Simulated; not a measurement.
# Tm2Rh6, PBEsol: a self-consistent calculation at fixed positions

Program: an electronic-structure code (development build), plane waves with its own PAW datasets. The cell is a known structure type with other elements put in, at an estimated volume. It was generated, and needn't be a real material.

## Input

Lengths are in Å, energies in eV and positions fractional. Keys for the starting density, mixing and convergence are left out.

```yaml
crystal:
  lattice:
    - [5.698978, 0.0, 0.0]
    - [-2.849489, 4.935463, 0.0]
    - [0.0, 0.0, 4.546223]
  atoms:
    - { symbol: Tm, position: [0.3333, 0.6667, 0.25] }
    - { symbol: Tm, position: [0.6666, 0.3333, 0.75] }
    - { symbol: Rh, position: [0.833, 0.666, 0.25] }
    - { symbol: Rh, position: [0.167, 0.833, 0.75] }
    - { symbol: Rh, position: [0.334, 0.167, 0.25] }
    - { symbol: Rh, position: [0.167, 0.334, 0.75] }
    - { symbol: Rh, position: [0.833, 0.167, 0.25] }
    - { symbol: Rh, position: [0.666, 0.833, 0.75] }
kpoints:
  mp_grid: { grid: [4, 4, 4], shift: [0.0, 0.0, 0.0] }
magnetization:
  spin_polarized: false
scf:
  occupations: { method: fermi_dirac }
  lower_state_search: "off"
hamiltonian:
  pseudopotentials: { kind: paw }
  xc: pbesol
basis:
  ecutwfc: 420
```

## Result

- Free energy: -63625.2056 eV per cell, -7953.1507 eV per atom (its zero depends on the PAW datasets)
- Energy extrapolated to zero smearing: -63624.7114 eV per cell
- Valence electrons: 148
- k-points at the start of the run: 21
- Spin: not polarised

Electrons near each atom are the smooth valence density's integral over a sphere (radii in Å: Tm 1.40, Rh 1.40). The spheres may overlap, only waves up to 11 Å⁻¹ are summed, and the values aren't ionic charges.

| Atom | Electrons |
|---|---|
| Tm 1 | 21.22 |
| Tm 2 | 21.22 |
| Rh 3 | 16.26 |
| Rh 4 | 16.26 |
| Rh 5 | 16.26 |
| Rh 6 | 16.26 |
| Rh 7 | 16.26 |
| Rh 8 | 16.26 |

Long-wave Fourier components of the smooth valence density, as the integral over the cell of the density times exp(-iG·r), in electrons:

| h k l | d, Å | Re | Im |
|---|---|---|---|
| 0 1 0 | 4.936 | -5.58 | 0.00 |
| 1 0 0 | 4.936 | -5.60 | -0.01 |
| 1 -1 0 | 4.936 | -5.60 | -0.01 |
| 0 1 1 | 3.344 | 8.72 | 0.00 |
| 0 1 -1 | 3.344 | -8.72 | 0.00 |
| 1 0 1 | 3.344 | -8.72 | -0.01 |
| 1 0 -1 | 3.344 | 8.72 | 0.01 |
| 1 -1 1 | 3.344 | 8.72 | 0.01 |
| 1 -1 -1 | 3.344 | -8.72 | -0.01 |
| 1 1 0 | 2.849 | 10.1 | 0.01 |
| 1 -2 0 | 2.849 | 10.1 | 0.01 |
| 2 -1 0 | 2.849 | 10.1 | 0.02 |
| 0 2 0 | 2.468 | -40.2 | 0.00 |
| 2 0 0 | 2.468 | -40.2 | -0.01 |

This state isn't known to be the ground state. Spin polarisation was switched off, and a magnetic state may lie much lower.
